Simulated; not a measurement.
# Nb2Tm, r2SCAN: a self-consistent calculation at fixed positions

Program: an electronic-structure code (development build), plane waves with its own PAW datasets. The cell is a known structure type with other elements put in, at an estimated volume. It was generated, and needn't be a real material.

## Input

Lengths are in Å, energies in eV and positions fractional. Keys for the starting density, mixing and convergence are left out.

```yaml
crystal:
  lattice:
    - [0.0, 3.078214, 3.078214]
    - [3.078214, 0.0, 3.078214]
    - [3.078214, 3.078214, 0.0]
  atoms:
    - { symbol: Nb, position: [0.25, 0.25, 0.25] }
    - { symbol: Nb, position: [0.75, 0.75, 0.75] }
    - { symbol: Tm, position: [0.0, 0.0, 0.0] }
kpoints:
  mp_grid: { grid: [5, 5, 5], shift: [0.0, 0.0, 0.0] }
magnetization:
  spin_polarized: false
scf:
  occupations: { method: fermi_dirac }
  lower_state_search: standard
hamiltonian:
  pseudopotentials: { kind: paw }
  xc: r2scan
basis:
  ecutwfc: 500
```

## Result

- Free energy: -22044.2441 eV per cell, -7348.0814 eV per atom (its zero depends on the PAW datasets)
- Energy extrapolated to zero smearing: -22044.1226 eV per cell
- Valence electrons: 49
- k-points at the start of the run: 10
- Spin: not polarised

Electrons near each atom are the smooth valence density's integral over a sphere (radii in Å: Nb 1.40, Tm 1.40). The spheres may overlap, only waves up to 11 Å⁻¹ are summed, and the values aren't ionic charges.

| Atom | Electrons |
|---|---|
| Nb 1 | 11.52 |
| Nb 2 | 11.52 |
| Tm 3 | 21.94 |

Long-wave Fourier components of the smooth valence density, as its integral over the cell times exp(-iG·r), in electrons:

| h k l | d, Å | Re | Im |
|---|---|---|---|
| 0 1 0 | 3.554 | 17.3 | 0.00 |
| 1 0 0 | 3.554 | 17.3 | 0.00 |
| 0 0 1 | 3.554 | 17.3 | 0.00 |
| 1 1 1 | 3.554 | 17.3 | 0.00 |
| 1 1 0 | 3.078 | 2.11 | 0.00 |
| 0 1 1 | 3.078 | 2.11 | 0.00 |
| 1 0 1 | 3.078 | 2.11 | 0.00 |
| 1 -1 0 | 2.177 | 21.1 | 0.00 |
| 0 1 -1 | 2.177 | 21.1 | 0.00 |
| 1 0 -1 | 2.177 | 21.1 | 0.00 |
| 1 1 2 | 2.177 | 21.1 | 0.00 |
| 1 2 1 | 2.177 | 21.1 | 0.00 |
| 2 1 1 | 2.177 | 21.1 | 0.00 |
| 1 -1 1 | 1.856 | 10.5 | 0.00 |

This state isn't known to be the ground state.
